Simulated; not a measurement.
# Se4GaSnCd, r2SCAN: a self-consistent calculation at fixed positions

Program: an electronic-structure code (development build), plane waves with its own PAW datasets. The cell is a known structure type with other elements put in, at an estimated volume. It was generated, and needn't be a real material.

## Input

Lengths are in Å, energies in eV and positions fractional. Keys for the starting density, mixing and convergence are left out.

```yaml
crystal:
  lattice:
    - [4.028762, 0.0, 0.0]
    - [-2.014381, 3.489011, 0.0]
    - [0.0, 0.0, 13.094764]
  atoms:
    - { symbol: Se, position: [0.0, 0.0, 0.342] }
    - { symbol: Se, position: [0.3333, 0.6667, 0.102] }
    - { symbol: Ga, position: [0.3333, 0.6667, 0.286] }
    - { symbol: Sn, position: [0.3333, 0.6667, 0.804] }
    - { symbol: Cd, position: [0.0, 0.0, 0.537] }
    - { symbol: Se, position: [0.6667, 0.3333, 0.923] }
    - { symbol: Se, position: [0.3333, 0.6667, 0.611] }
kpoints:
  mp_grid: { grid: [5, 5, 2], shift: [0.0, 0.0, 0.5] }
magnetization:
  spin_polarized: false
scf:
  occupations: { method: fermi_dirac, width: 0.1399 }
  lower_state_search: "off"
hamiltonian:
  pseudopotentials: { kind: paw }
  xc: r2scan
basis:
  ecutwfc: 500
```

## Result

- Free energy: -40010.6569 eV per cell, -5715.8081 eV per atom (its zero depends on the PAW datasets)
- Energy extrapolated to zero smearing: -40010.5220 eV per cell
- Valence electrons: 111
- k-points at the start of the run: 15
- Spin: not polarised

Electrons near each atom are the smooth valence density's integral over a sphere (radii in Å: Se 1.40, Ga 1.40, Sn 1.40, Cd 1.40). The spheres may overlap, only waves up to 11 Å⁻¹ are summed, and the values aren't ionic charges.

| Atom | Electrons |
|---|---|
| Se 1 | 15.21 |
| Se 2 | 14.80 |
| Ga 3 | 12.10 |
| Sn 4 | 12.17 |
| Cd 5 | 18.93 |
| Se 6 | 14.82 |
| Se 7 | 15.33 |

Long-wave Fourier components of the smooth valence density, as its integral over the cell times exp(-iG·r), in electrons:

| h k l | d, Å | Re | Im |
|---|---|---|---|
| 0 0 1 | 13.095 | -11.4 | -0.30 |
| 0 0 2 | 6.547 | 5.35 | 1.42 |
| 0 0 3 | 4.365 | 1.61 | 23.1 |
| 0 1 0 | 3.489 | -0.61 | 26.7 |
| 1 0 0 | 3.489 | -0.61 | -26.7 |
| 1 -1 0 | 3.489 | -0.64 | 26.6 |
| 0 1 1 | 3.371 | -21.1 | -17.0 |
| 0 1 -1 | 3.371 | -31.2 | 1.06 |
| 1 0 1 | 3.371 | -31.2 | -1.06 |
| 1 0 -1 | 3.371 | -21.1 | 17.0 |
| 1 -1 1 | 3.371 | -21.1 | -17.0 |
| 1 -1 -1 | 3.371 | -31.2 | 1.06 |
| 0 0 4 | 3.274 | -16.4 | -35.3 |
| 0 1 2 | 3.079 | 28.1 | -8.12 |

This state isn't known to be the ground state.
